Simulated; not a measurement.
# Ni2Ti2O6, PBE: a self-consistent calculation at fixed positions

Program: an electronic-structure code (development build), plane waves with its own PAW datasets. The cell is strained, with displaced atoms. It was generated, and needn't be a real material.

## Input

Lengths are in Å, energies in eV and positions fractional. Keys for the starting density, mixing and convergence are left out.

```yaml
crystal:
  lattice:
    - [2.499685, 4.310924, 0.018162]
    - [-2.425849, 4.268295, 0.201921]
    - [-0.192499, -2.743649, 4.525597]
  atoms:
    - { symbol: Ni, position: [0.387842, 0.36489, 0.092804] }
    - { symbol: Ni, position: [0.65461, 0.674333, 0.946795] }
    - { symbol: Ti, position: [0.170023, 0.140623, 0.471067] }
    - { symbol: Ti, position: [0.861487, 0.833601, 0.580948] }
    - { symbol: O, position: [0.540957, 0.975646, 0.726336] }
    - { symbol: O, position: [0.234637, 0.583691, 0.797872] }
    - { symbol: O, position: [0.980778, 0.190114, 0.755621] }
    - { symbol: O, position: [0.412398, 0.047758, 0.251604] }
    - { symbol: O, position: [0.788367, 0.447207, 0.300777] }
    - { symbol: O, position: [0.025006, 0.791138, 0.258588] }
kpoints:
  mp_grid: { grid: [5, 4, 4], shift: [0.0, 0.5, 0.5] }
magnetization:
  spin_polarized: false
scf:
  occupations: { method: fermi_dirac }
  lower_state_search: "off"
hamiltonian:
  pseudopotentials: { kind: paw }
  xc: pbe
basis:
  ecutwfc: 420
```

## Result

- Free energy: -20085.8263 eV per cell, -2008.5826 eV per atom (its zero depends on the PAW datasets)
- Energy extrapolated to zero smearing: -20085.6488 eV per cell
- Valence electrons: 96
- k-points at the start of the run: 40
- Spin: not polarised

Electrons near each atom are the smooth valence density's integral over a sphere (radii in Å: Ni 1.38, Ti 1.40, O 0.95). The spheres may overlap, only waves up to 11 Å⁻¹ are summed, and the values aren't ionic charges.

| Atom | Electrons |
|---|---|
| Ni 1 | 17.88 |
| Ni 2 | 17.66 |
| Ti 3 | 12.97 |
| Ti 4 | 12.61 |
| O 5 | 5.94 |
| O 6 | 5.79 |
| O 7 | 5.70 |
| O 8 | 5.75 |
| O 9 | 5.80 |
| O 10 | 5.70 |

Long-wave Fourier components of the smooth valence density, as the integral over the cell of the density times exp(-iG·r), in electrons:

| h k l | d, Å | Re | Im |
|---|---|---|---|
| 0 0 1 | 4.585 | 9.55 | -0.71 |
| 0 1 0 | 4.146 | -3.00 | 3.24 |
| 1 0 0 | 4.060 | -7.56 | 0.03 |
| 1 1 -1 | 4.032 | -4.84 | 4.77 |
| 1 1 0 | 3.724 | -15.5 | 0.83 |
| 1 0 -1 | 3.712 | -15.8 | -2.16 |
| 0 1 -1 | 3.465 | -11.7 | -1.29 |
| 0 1 1 | 2.793 | -30.7 | 8.05 |
| 1 0 1 | 2.636 | -29.2 | 5.21 |
| 1 1 -2 | 2.616 | -31.5 | -5.14 |
| 2 1 -1 | 2.491 | 23.9 | -7.11 |
| 1 -1 0 | 2.457 | 26.9 | -3.99 |
| 1 2 -1 | 2.448 | 24.3 | -4.42 |
| 1 1 1 | 2.372 | 4.54 | 1.22 |

This state isn't known to be the ground state. Spin polarisation was switched off, and a magnetic state may lie much lower.
